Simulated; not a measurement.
# NiLaH3, r2SCAN: a self-consistent calculation at fixed positions

Program: an electronic-structure code (development build), plane waves with its own PAW datasets. The cell is a known structure type with other elements put in, then strained and with its atoms displaced. It was generated, and needn't be a real material.

## Input

Lengths are in Å, energies in eV and positions fractional. Keys for the starting density, mixing and convergence are left out.

```yaml
crystal:
  lattice:
    - [3.647041, -0.006113, 0.105915]
    - [-0.006113, 3.526868, -0.004345]
    - [0.105915, -0.004345, 3.629654]
  atoms:
    - { symbol: Ni, position: [0.994924, 0.00421, 0.971511] }
    - { symbol: La, position: [0.466986, 0.503989, 0.490544] }
    - { symbol: H, position: [0.475351, 0.99721, 0.040199] }
    - { symbol: H, position: [0.002537, 0.501006, 0.963385] }
    - { symbol: H, position: [0.978044, 0.997731, 0.507433] }
kpoints:
  mp_grid: { grid: [5, 5, 5], shift: [0.5, 0.0, 0.5] }
magnetization:
  spin_polarized: false
scf:
  occupations: { method: fermi_dirac }
  lower_state_search: "off"
hamiltonian:
  pseudopotentials: { kind: paw }
  xc: r2scan
basis:
  ecutwfc: 500
```

## Result

- Free energy: -12159.9946 eV per cell, -2431.9989 eV per atom (its zero depends on the PAW datasets)
- Energy extrapolated to zero smearing: -12159.9718 eV per cell
- Valence electrons: 32
- k-points at the start of the run: 63
- Spin: not polarised

Electrons near each atom are the smooth valence density's integral over a sphere (radii in Å: Ni 1.38, La 1.40, H 0.66). The spheres may overlap, only waves up to 11 Å⁻¹ are summed, and the values aren't ionic charges.

| Atom | Electrons |
|---|---|
| Ni 1 | 18.07 |
| La 2 | 8.39 |
| H 3 | 0.69 |
| H 4 | 0.71 |
| H 5 | 0.70 |

Long-wave Fourier components of the smooth valence density, as its integral over the cell times exp(-iG·r), in electrons:

| h k l | d, Å | Re | Im |
|---|---|---|---|
| 1 0 0 | 3.642 | 10.4 | -0.69 |
| 0 0 1 | 3.625 | 10.0 | 2.36 |
| 0 1 0 | 3.527 | 10.3 | -0.23 |
| 1 0 1 | 2.648 | 14.9 | 3.67 |
| 1 -1 0 | 2.538 | 14.6 | 1.38 |
| 0 1 -1 | 2.531 | 14.4 | -2.52 |
| 1 1 0 | 2.530 | 14.6 | 0.57 |
| 0 1 1 | 2.525 | 14.5 | 1.74 |
| 1 0 -1 | 2.498 | 14.4 | -1.95 |
| 1 -1 1 | 2.122 | 7.56 | 2.02 |
| 1 1 1 | 2.113 | 7.65 | 1.50 |
| 1 -1 -1 | 2.039 | 7.70 | -1.71 |
| 1 1 -1 | 2.038 | 7.62 | -2.22 |
| 2 0 0 | 1.821 | 11.6 | 1.17 |

This state isn't known to be the ground state.
